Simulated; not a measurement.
# Cr20P20, r2SCAN: a self-consistent calculation at fixed positions

Program: an electronic-structure code (development build), plane waves with its own PAW datasets. The cell is a slab in vacuum. It was generated, and needn't be a real material.

## Input

Lengths are in Å, energies in eV and positions fractional. Keys for the starting density, mixing and convergence are left out.

```yaml
crystal:
  lattice:
    - [3.05244, 0.0, 0.0]
    - [-1.456785, 2.542381, 0.0]
    - [0.0, 0.0, 77.23466163]
  atoms:
    - { symbol: Cr, position: [0.297661, 0.58844, 0.11005422] }
    - { symbol: Cr, position: [0.428046, 0.651036, 0.18797377] }
    - { symbol: Cr, position: [0.543561, 0.533255, 0.2711795] }
    - { symbol: Cr, position: [0.602536, 0.449441, 0.34980322] }
    - { symbol: Cr, position: [0.689311, 0.347819, 0.42921044] }
    - { symbol: Cr, position: [0.721993, 0.214653, 0.51123866] }
    - { symbol: Cr, position: [0.7662, 0.104071, 0.58967123] }
    - { symbol: Cr, position: [0.771352, 0.022073, 0.67009908] }
    - { symbol: Cr, position: [0.880146, 0.945804, 0.75211468] }
    - { symbol: Cr, position: [0.9666, 0.917331, 0.82968891] }
    - { symbol: Cr, position: [0.724531, 0.269929, 0.14858662] }
    - { symbol: Cr, position: [0.764299, 0.203536, 0.2304192] }
    - { symbol: Cr, position: [0.850606, 0.097312, 0.30907627] }
    - { symbol: Cr, position: [0.913205, 0.985989, 0.39074475] }
    - { symbol: Cr, position: [0.975024, 0.97614, 0.46916379] }
    - { symbol: Cr, position: [0.055998, 0.820658, 0.55043826] }
    - { symbol: Cr, position: [0.145084, 0.83073, 0.63267656] }
    - { symbol: Cr, position: [0.219107, 0.618512, 0.71056907] }
    - { symbol: Cr, position: [0.304872, 0.638825, 0.79111593] }
    - { symbol: Cr, position: [0.325936, 0.533659, 0.87031758] }
    - { symbol: P, position: [0.036586, 0.945759, 0.17029756] }
    - { symbol: P, position: [0.144122, 0.803399, 0.2504946] }
    - { symbol: P, position: [0.185482, 0.728757, 0.32968994] }
    - { symbol: P, position: [0.269874, 0.629307, 0.40845792] }
    - { symbol: P, position: [0.361886, 0.601347, 0.49111547] }
    - { symbol: P, position: [0.415318, 0.498677, 0.56947501] }
    - { symbol: P, position: [0.516477, 0.458753, 0.65292057] }
    - { symbol: P, position: [0.556771, 0.342582, 0.73186887] }
    - { symbol: P, position: [0.632897, 0.254824, 0.80979113] }
    - { symbol: P, position: [0.728871, 0.153449, 0.88994579] }
    - { symbol: P, position: [0.048825, 0.950106, 0.12853105] }
    - { symbol: P, position: [0.111185, 0.882996, 0.20986503] }
    - { symbol: P, position: [0.199193, 0.816958, 0.29127474] }
    - { symbol: P, position: [0.263888, 0.725326, 0.37034566] }
    - { symbol: P, position: [0.314394, 0.634306, 0.45099351] }
    - { symbol: P, position: [0.333521, 0.495725, 0.53117702] }
    - { symbol: P, position: [0.429569, 0.452523, 0.60945902] }
    - { symbol: P, position: [0.556752, 0.420041, 0.69197592] }
    - { symbol: P, position: [0.591493, 0.315583, 0.77173116] }
    - { symbol: P, position: [0.660513, 0.163757, 0.85113117] }
kpoints:
  mp_grid: { grid: [7, 7, 1], shift: [0.5, 0.0, 0.0] }
magnetization:
  spin_polarized: false
scf:
  occupations: { method: fermi_dirac }
  lower_state_search: "off"
hamiltonian:
  pseudopotentials: { kind: paw }
  xc: r2scan
efield:
  axis: 3
  dipole_correction: true
basis:
  ecutwfc: 500
```

## Result

- Free energy: -82826.5353 eV per cell, -2070.6634 eV per atom (its zero depends on the PAW datasets)
- Energy extrapolated to zero smearing: -82825.8277 eV per cell
- Valence electrons: 380
- k-points at the start of the run: 25
- Spin: not polarised

Electrons near each atom are the smooth valence density's integral over a sphere (radii in Å: Cr 1.40, P 1.39). The spheres may overlap, only waves up to 11 Å⁻¹ are summed, and the values aren't ionic charges.

| Atom | Electrons |
|---|---|
| Cr 1 | 13.64 |
| Cr 2 | 14.26 |
| Cr 3 | 14.04 |
| Cr 4 | 14.06 |
| Cr 5 | 13.86 |
| Cr 6 | 14.13 |
| Cr 7 | 14.14 |
| Cr 8 | 14.42 |
| Cr 9 | 14.17 |
| Cr 10 | 14.01 |
| Cr 11 | 13.93 |
| Cr 12 | 14.08 |
| Cr 13 | 14.34 |
| Cr 14 | 14.38 |
| Cr 15 | 14.16 |
| Cr 16 | 14.34 |
| Cr 17 | 13.82 |
| Cr 18 | 14.23 |
| Cr 19 | 14.38 |
| Cr 20 | 14.30 |
| P 21 | 5.39 |
| P 22 | 5.22 |
| P 23 | 5.21 |
| P 24 | 5.48 |
| P 25 | 5.10 |
| P 26 | 5.36 |
| P 27 | 5.77 |
| P 28 | 5.15 |
| P 29 | 5.44 |
| P 30 | 4.66 |
| P 31 | 5.47 |
| P 32 | 5.07 |
| P 33 | 5.51 |
| P 34 | 5.18 |
| P 35 | 5.30 |
| P 36 | 5.37 |
| P 37 | 5.03 |
| P 38 | 5.41 |
| P 39 | 5.40 |
| P 40 | 5.26 |

Long-wave Fourier components of the smooth valence density, as the integral over the cell of the density times exp(-iG·r), in electrons:

| h k l | d, Å | Re | Im |
|---|---|---|---|
| 0 0 1 | 77.235 | -87.9 | -2.24 |
| 0 0 2 | 38.617 | -72.0 | -3.56 |
| 0 0 3 | 25.745 | -47.8 | -5.62 |
| 0 0 4 | 19.309 | -23.0 | -4.53 |
| 0 0 5 | 15.447 | -1.07 | 1.22 |
| 0 0 6 | 12.872 | 14.9 | 4.50 |
| 0 0 7 | 11.034 | 22.2 | 8.00 |
| 0 0 8 | 9.654 | 14.9 | -1.84 |
| 0 0 9 | 8.582 | 12.8 | 4.14 |
| 0 0 10 | 7.723 | -0.30 | 2.58 |
| 0 0 11 | 7.021 | -7.68 | -5.84 |
| 0 0 12 | 6.436 | -12.3 | -3.25 |
| 0 0 13 | 5.941 | -12.7 | -6.77 |
| 0 0 14 | 5.517 | -5.99 | -6.58 |

This state isn't known to be the ground state. Spin polarisation was switched off, and a magnetic state may lie much lower.
